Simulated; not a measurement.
# I2Fe2, a composed functional: a self-consistent calculation at fixed positions

Program: an electronic-structure code (development build), plane waves with its own PAW datasets. The cell is a known structure type with other elements put in, at an estimated volume. It was generated, and needn't be a real material.

## Input

Lengths are in Å, energies in eV and positions fractional. Keys for the starting density, mixing and convergence are left out.

```yaml
crystal:
  lattice:
    - [5.638263, 0.0, 0.0]
    - [0.0, 3.63534, 0.0]
    - [0.0, 0.0, 5.944559]
  atoms:
    - { symbol: I, position: [0.25, 0.0, 0.177] }
    - { symbol: I, position: [0.75, 0.0, 0.823] }
    - { symbol: Fe, position: [0.25, 0.5, 0.682] }
    - { symbol: Fe, position: [0.75, 0.5, 0.318] }
kpoints:
  mp_grid: { grid: [2, 4, 2], shift: [0, 0, 0] }
magnetization:
  spin_polarized: false
scf:
  occupations: { method: methfessel_paxton, width: 0.034 }
hamiltonian:
  pseudopotentials: { kind: paw }
  xc: { preset: r2scan0, exx: 0.207 }
basis:
  ecutwfc: 500
```

## Result

The hybrid ran on the mesh above. Its free energy and density were then corrected to a 3×5×3 mesh, by adding the change that an r2SCAN run showed between the two meshes.

- Free energy: -24013.7195 eV per cell, -6003.4299 eV per atom (its zero depends on the PAW datasets)
- Valence electrons: 66
- k-points at the start of the run: 12
- Spin: not polarised

Electrons near each atom are the smooth valence density's integral over a sphere (radii in Å: I 1.40, Fe 1.40). The spheres may overlap, only waves up to 11 Å⁻¹ are summed, and the values aren't ionic charges.

| Atom | Electrons |
|---|---|
| I 1 | 15.04 |
| I 2 | 15.04 |
| Fe 3 | 14.71 |
| Fe 4 | 14.71 |

Long-wave Fourier components of the smooth valence density, as its integral over the cell times exp(-iG·r), in electrons:

| h k l | d, Å | Re | Im |
|---|---|---|---|
| 0 0 1 | 5.945 | 1.05 | 0.00 |
| 1 0 1 | 4.091 | 1.08 | 0.00 |
| 1 0 -1 | 4.091 | -1.08 | 0.00 |
| 0 1 0 | 3.635 | -1.49 | 0.00 |
| 0 1 1 | 3.101 | 18.7 | 0.00 |
| 0 1 -1 | 3.101 | 18.7 | 0.00 |
| 0 0 2 | 2.972 | -27.0 | 0.00 |
| 2 0 0 | 2.819 | -41.1 | 0.00 |
| 1 1 1 | 2.717 | -36.1 | 0.00 |
| 1 1 -1 | 2.717 | 36.1 | 0.00 |
| 1 -1 1 | 2.717 | -36.1 | 0.00 |
| 1 -1 -1 | 2.717 | 36.1 | 0.00 |
| 1 0 2 | 2.629 | -30.0 | 0.00 |
| 1 0 -2 | 2.629 | 30.0 | 0.00 |

This state isn't known to be the ground state.
